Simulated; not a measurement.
# Ge2Ag2K, r2SCAN: a self-consistent calculation at fixed positions

Program: an electronic-structure code (development build), plane waves with its own PAW datasets. The cell is a known structure type with other elements put in, at an estimated volume. It was generated, and needn't be a real material.

## Input

Lengths are in Å, energies in eV and positions fractional. Keys for the starting density, mixing and convergence are left out.

```yaml
crystal:
  lattice:
    - [0.0, 4.462757, 0.0]
    - [4.462757, 0.0, 0.0]
    - [2.231379, 2.231379, -5.440553]
  atoms:
    - { symbol: Ge, position: [0.386, 0.386, 0.228] }
    - { symbol: Ge, position: [0.614, 0.614, 0.772] }
    - { symbol: Ag, position: [0.75, 0.25, 0.5] }
    - { symbol: Ag, position: [0.25, 0.75, 0.5] }
    - { symbol: K, position: [0.0, 0.0, 0.0] }
kpoints:
  mp_grid: { grid: [4, 4, 4], shift: [0.0, 0.0, 0.0] }
magnetization:
  spin_polarized: false
scf:
  occupations: { method: fermi_dirac }
  lower_state_search: "off"
hamiltonian:
  pseudopotentials: { kind: paw }
  xc: r2scan
basis:
  ecutwfc: 500
```

## Result

- Free energy: -25356.0827 eV per cell, -5071.2165 eV per atom (its zero depends on the PAW datasets)
- Energy extrapolated to zero smearing: -25356.0353 eV per cell
- Valence electrons: 75
- k-points at the start of the run: 13
- Spin: not polarised

Electrons near each atom are the smooth valence density's integral over a sphere (radii in Å: Ge 1.40, Ag 1.40, K 1.40). The spheres may overlap, only waves up to 11 Å⁻¹ are summed, and the values aren't ionic charges.

| Atom | Electrons |
|---|---|
| Ge 1 | 12.94 |
| Ge 2 | 12.94 |
| Ag 3 | 18.10 |
| Ag 4 | 18.10 |
| K 5 | 7.88 |

Long-wave Fourier components of the smooth valence density, as its integral over the cell times exp(-iG·r), in electrons:

| h k l | d, Å | Re | Im |
|---|---|---|---|
| 0 0 1 | 5.441 | -22.5 | 0.00 |
| 0 1 0 | 4.129 | -10.6 | 0.00 |
| 1 0 0 | 4.129 | -10.6 | 0.00 |
| 0 1 1 | 4.129 | -10.6 | 0.00 |
| 1 0 1 | 4.129 | -10.6 | 0.00 |
| 1 -1 0 | 3.156 | -1.04 | 0.00 |
| 1 1 1 | 3.156 | -1.04 | 0.00 |
| 0 1 -1 | 2.815 | 14.9 | 0.00 |
| 1 0 -1 | 2.815 | 14.9 | 0.00 |
| 0 1 2 | 2.815 | 14.9 | 0.00 |
| 1 0 2 | 2.815 | 14.9 | 0.00 |
| 1 1 0 | 2.730 | 30.5 | 0.00 |
| 1 -1 1 | 2.730 | 30.5 | 0.00 |
| 1 -1 -1 | 2.730 | 30.5 | 0.00 |

This state isn't known to be the ground state.
